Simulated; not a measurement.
# LaP, a composed functional: a self-consistent calculation at fixed positions

Program: an electronic-structure code (development build), plane waves with its own PAW datasets. The cell is a known structure type with other elements put in, then strained and with its atoms displaced. It was generated, and needn't be a real material.

## Input

Lengths are in Å, energies in eV and positions fractional. Keys for the starting density, mixing and convergence are left out.

```yaml
crystal:
  lattice:
    - [0.101391, 3.151131, 3.066229]
    - [3.056423, 0.224316, 2.943305]
    - [3.099504, 3.071288, 0.181234]
  atoms:
    - { symbol: La, position: [0.979299, 0.954626, 0.02277] }
    - { symbol: P, position: [0.451581, 0.528919, 0.485728] }
kpoints:
  mp_grid: { grid: [5, 6, 5], shift: [0.0, 0.5, 0.0] }
magnetization:
  spin_polarized: false
scf:
  occupations: { method: fermi_dirac }
  lower_state_search: "off"
hamiltonian:
  pseudopotentials: { kind: paw }
  xc: { exchange: b88, correlation: lyp }
basis:
  ecutwfc: 420
```

## Result

- Free energy: -7031.7349 eV per cell, -3515.8674 eV per atom (its zero depends on the PAW datasets)
- Energy extrapolated to zero smearing: -7031.7339 eV per cell
- Valence electrons: 16
- k-points at the start of the run: 75
- Spin: not polarised

Electrons near each atom are the smooth valence density's integral over a sphere (radii in Å: La 1.40, P 1.39). The spheres may overlap, only waves up to 11 Å⁻¹ are summed, and the values aren't ionic charges.

| Atom | Electrons |
|---|---|
| La 1 | 8.25 |
| P 2 | 4.65 |

Long-wave Fourier components of the smooth valence density, as its integral over the cell times exp(-iG·r), in electrons:

| h k l | d, Å | Re | Im |
|---|---|---|---|
| 1 1 1 | 3.634 | 2.48 | 0.86 |
| 1 0 0 | 3.478 | 2.60 | -0.11 |
| 0 0 1 | 3.346 | 2.39 | -0.90 |
| 0 1 0 | 3.286 | 2.23 | 1.75 |
| 0 1 1 | 3.024 | 6.00 | 0.38 |
| 1 0 1 | 2.985 | 5.72 | 0.71 |
| 1 1 0 | 2.902 | 5.22 | 1.72 |
| 2 1 1 | 2.196 | 2.31 | 1.04 |
| 1 1 2 | 2.175 | 2.43 | 0.41 |
| 1 2 1 | 2.111 | 1.93 | 0.94 |
| 1 0 -1 | 2.078 | 1.97 | 0.52 |
| 1 -1 0 | 2.077 | 1.99 | -0.07 |
| 0 1 -1 | 1.982 | 1.51 | 0.50 |
| 2 1 2 | 1.879 | 1.06 | 0.23 |

This state isn't known to be the ground state.
